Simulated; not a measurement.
# OsF6Au, PBE0: a self-consistent calculation at fixed positions

Program: an electronic-structure code (development build), plane waves with its own PAW datasets. The cell is a known structure type with other elements put in, at an estimated volume. It was generated, and needn't be a real material.

## Input

Lengths are in Å, energies in eV and positions fractional. Keys for the starting density, mixing and convergence are left out.

```yaml
crystal:
  lattice:
    - [4.727101, 0.0, 0.0]
    - [-0.590826, 4.69003, 0.0]
    - [-0.590826, -0.66992, 4.641945]
  atoms:
    - { symbol: Os, position: [0.0, 0.0, 0.0] }
    - { symbol: F, position: [0.717, 0.789, 0.103] }
    - { symbol: F, position: [0.103, 0.717, 0.789] }
    - { symbol: F, position: [0.789, 0.103, 0.717] }
    - { symbol: F, position: [0.283, 0.211, 0.897] }
    - { symbol: F, position: [0.897, 0.283, 0.211] }
    - { symbol: F, position: [0.211, 0.897, 0.283] }
    - { symbol: Au, position: [0.5, 0.5, 0.5] }
kpoints:
  mp_grid: { grid: [2, 2, 2], shift: [0, 0, 0] }
magnetization:
  spin_polarized: false
scf:
  occupations: { method: fermi_dirac }
hamiltonian:
  pseudopotentials: { kind: paw }
  xc: pbe0
basis:
  ecutwfc: 420
```

## Result

The hybrid ran on the mesh above. Its free energy and density were then corrected to a 4×4×4 mesh, by adding the change that a PBE run showed between the two meshes.

- Free energy: -29371.2221 eV per cell, -3671.4028 eV per atom (its zero depends on the PAW datasets)
- Valence electrons: 77
- k-points at the start of the run: 4
- Spin: not polarised

Electrons near each atom are the smooth valence density's integral over a sphere (radii in Å: Os 1.40, F 0.96, Au 1.40). The spheres may overlap, only waves up to 11 Å⁻¹ are summed, and the values aren't ionic charges.

| Atom | Electrons |
|---|---|
| Os 1 | 18.48 |
| F 2 | 6.91 |
| F 3 | 6.91 |
| F 4 | 6.91 |
| F 5 | 6.91 |
| F 6 | 6.91 |
| F 7 | 6.91 |
| Au 8 | 17.43 |

Long-wave Fourier components of the smooth valence density, as its integral over the cell times exp(-iG·r), in electrons:

| h k l | d, Å | Re | Im |
|---|---|---|---|
| 0 0 1 | 4.642 | 7.28 | 0.00 |
| 0 1 0 | 4.642 | 7.28 | 0.00 |
| 1 0 0 | 4.642 | 7.28 | 0.00 |
| 0 1 -1 | 3.545 | 20.6 | 0.00 |
| 1 0 -1 | 3.545 | 20.6 | 0.00 |
| 1 -1 0 | 3.545 | 20.6 | 0.00 |
| 0 1 1 | 3.070 | 23.1 | 0.00 |
| 1 0 1 | 3.070 | 23.1 | 0.00 |
| 1 1 0 | 3.070 | 23.1 | 0.00 |
| 1 1 -1 | 2.817 | 3.65 | 0.00 |
| 1 -1 1 | 2.817 | 3.65 | 0.00 |
| 1 -1 -1 | 2.817 | 3.65 | 0.00 |
| 1 1 1 | 2.364 | -24.4 | 0.00 |
| 0 0 2 | 2.321 | 1.46 | 0.00 |

A later search on this cell and these settings reached a state 40 meV per atom lower, so the state above isn't the ground state.
